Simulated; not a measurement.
# Na2F12P2, PBE: a self-consistent calculation at fixed positions

Program: an electronic-structure code (development build), plane waves with its own PAW datasets. The cell is disordered. It was generated, and needn't be a real material.

## Input

Lengths are in Å, energies in eV and positions fractional. Keys for the starting density, mixing and convergence are left out.

```yaml
crystal:
  lattice:
    - [6.960536, -1.033248, -0.93772]
    - [-0.758109, 5.975398, 0.780336]
    - [0.955158, -0.108622, 5.910242]
  atoms:
    - { symbol: Na, position: [0.483918, 0.98261, 0.308248] }
    - { symbol: Na, position: [0.785181, 0.81015, 0.767786] }
    - { symbol: F, position: [0.074812, 0.112793, 0.303787] }
    - { symbol: F, position: [0.131637, 0.925107, 0.032501] }
    - { symbol: F, position: [0.384417, 0.840507, 0.831761] }
    - { symbol: F, position: [0.074083, 0.68365, 0.305472] }
    - { symbol: F, position: [0.208823, 0.011803, 0.668693] }
    - { symbol: F, position: [0.596376, 0.533155, 0.329453] }
    - { symbol: F, position: [0.421257, 0.572773, 0.068542] }
    - { symbol: F, position: [0.267328, 0.505474, 0.763587] }
    - { symbol: F, position: [0.415749, 0.32643, 0.586339] }
    - { symbol: F, position: [0.607579, 0.31195, 0.838381] }
    - { symbol: F, position: [0.842821, 0.836093, 0.248361] }
    - { symbol: F, position: [0.32552, 0.247243, 0.969906] }
    - { symbol: P, position: [0.879812, 0.35758, 0.561818] }
    - { symbol: P, position: [0.884585, 0.377459, 0.083319] }
kpoints:
  mp_grid: { grid: [3, 3, 3], shift: [0.5, 0.5, 0.0] }
magnetization:
  spin_polarized: false
scf:
  occupations: { method: fermi_dirac }
  lower_state_search: "off"
hamiltonian:
  pseudopotentials: { kind: paw }
  xc: pbe
basis:
  ecutwfc: 420
```

## Result

- Free energy: -14152.3475 eV per cell, -884.5217 eV per atom (its zero depends on the PAW datasets)
- Energy extrapolated to zero smearing: -14152.0498 eV per cell
- Valence electrons: 112
- k-points at the start of the run: 14
- Spin: not polarised

Electrons near each atom are the smooth valence density's integral over a sphere (radii in Å: Na 1.40, F 0.96, P 1.39). The spheres may overlap, only waves up to 11 Å⁻¹ are summed, and the values aren't ionic charges.

| Atom | Electrons |
|---|---|
| Na 1 | 8.05 |
| Na 2 | 8.06 |
| F 3 | 6.43 |
| F 4 | 6.41 |
| F 5 | 6.41 |
| F 6 | 6.46 |
| F 7 | 6.41 |
| F 8 | 6.42 |
| F 9 | 6.40 |
| F 10 | 6.40 |
| F 11 | 6.40 |
| F 12 | 6.49 |
| F 13 | 6.47 |
| F 14 | 6.38 |
| P 15 | 3.56 |
| P 16 | 3.49 |

Long-wave Fourier components of the smooth valence density, as its integral over the cell times exp(-iG·r), in electrons:

| h k l | d, Å | Re | Im |
|---|---|---|---|
| 1 0 0 | 6.799 | -9.91 | -15.3 |
| 0 0 1 | 5.955 | 7.53 | -0.67 |
| 0 1 0 | 5.796 | 3.43 | 4.50 |
| 1 -1 0 | 5.208 | 18.3 | -15.0 |
| 1 0 1 | 4.610 | 4.27 | -16.9 |
| 0 1 1 | 4.381 | 7.53 | -0.58 |
| 1 0 -1 | 4.359 | -10.8 | 4.19 |
| 1 -1 -1 | 4.017 | 1.59 | 2.18 |
| 0 1 -1 | 3.958 | -8.13 | 7.10 |
| 1 1 0 | 3.894 | 5.31 | 3.02 |
| 1 -1 1 | 3.830 | 1.37 | 1.10 |
| 1 1 1 | 3.420 | 1.65 | 0.38 |
| 2 0 0 | 3.400 | 0.87 | 6.09 |
| 2 -1 0 | 3.386 | 1.26 | 0.14 |

This state isn't known to be the ground state.
